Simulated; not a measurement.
# CuF6Sn, r2SCAN: a self-consistent calculation at fixed positions

Program: an electronic-structure code (development build), plane waves with its own PAW datasets. The cell is a known structure type with other elements put in, then strained and with its atoms displaced. It was generated, and needn't be a real material.

## Input

Lengths are in Å, energies in eV and positions fractional. Keys for the starting density, mixing and convergence are left out.

```yaml
crystal:
  lattice:
    - [5.409469, -0.008463, -0.159866]
    - [-2.712063, 4.498131, 0.14239]
    - [-2.848174, 1.565805, 4.634338]
  atoms:
    - { symbol: Cu, position: [0.492651, 0.497836, 0.514818] }
    - { symbol: F, position: [0.424933, 0.001786, 0.25756] }
    - { symbol: F, position: [0.042494, 0.196123, 0.263538] }
    - { symbol: F, position: [0.801177, 0.550831, 0.266886] }
    - { symbol: F, position: [0.581663, 0.005916, 0.766413] }
    - { symbol: F, position: [0.978437, 0.823916, 0.726817] }
    - { symbol: F, position: [0.182814, 0.417539, 0.746475] }
    - { symbol: Sn, position: [0.996297, 0.01682, 0.99288] }
kpoints:
  mp_grid: { grid: [4, 4, 4], shift: [0.0, 0.5, 0.0] }
magnetization:
  spin_polarized: false
scf:
  occupations: { method: fermi_dirac, width: 0.0397 }
  lower_state_search: "off"
hamiltonian:
  pseudopotentials: { kind: paw }
  xc: r2scan
basis:
  ecutwfc: 500
```

## Result

- Free energy: -17526.3314 eV per cell, -2190.7914 eV per atom (its zero depends on the PAW datasets)
- Energy extrapolated to zero smearing: -17526.2917 eV per cell
- Valence electrons: 75
- k-points at the start of the run: 32
- Spin: not polarised

Electrons near each atom are the smooth valence density's integral over a sphere (radii in Å: Cu 1.40, F 0.96, Sn 1.40). The spheres may overlap, only waves up to 11 Å⁻¹ are summed, and the values aren't ionic charges.

| Atom | Electrons |
|---|---|
| Cu 1 | 17.56 |
| F 2 | 6.69 |
| F 3 | 6.69 |
| F 4 | 6.64 |
| F 5 | 6.74 |
| F 6 | 6.65 |
| F 7 | 6.74 |
| Sn 8 | 12.70 |

Long-wave Fourier components of the smooth valence density, as its integral over the cell times exp(-iG·r), in electrons:

| h k l | d, Å | Re | Im |
|---|---|---|---|
| 0 0 1 | 4.526 | -7.92 | 1.91 |
| 1 -1 -1 | 4.477 | 0.95 | -0.47 |
| 1 0 0 | 4.329 | -0.30 | -0.86 |
| 0 1 0 | 4.230 | -0.19 | -2.99 |
| 1 0 -1 | 3.891 | 19.9 | 1.08 |
| 0 1 1 | 3.795 | 19.3 | -1.16 |
| 1 -1 0 | 3.714 | 21.3 | 1.60 |
| 1 -1 -2 | 2.829 | 25.2 | 4.99 |
| 2 -1 -1 | 2.701 | 7.24 | 3.52 |
| 1 0 1 | 2.689 | 22.0 | 0.53 |
| 0 1 -1 | 2.673 | 26.2 | -0.96 |
| 1 -2 -1 | 2.622 | 8.28 | 4.01 |
| 1 1 0 | 2.617 | 6.67 | -0.70 |
| 2 -1 -2 | 2.384 | -25.9 | -3.83 |

This state isn't known to be the ground state.
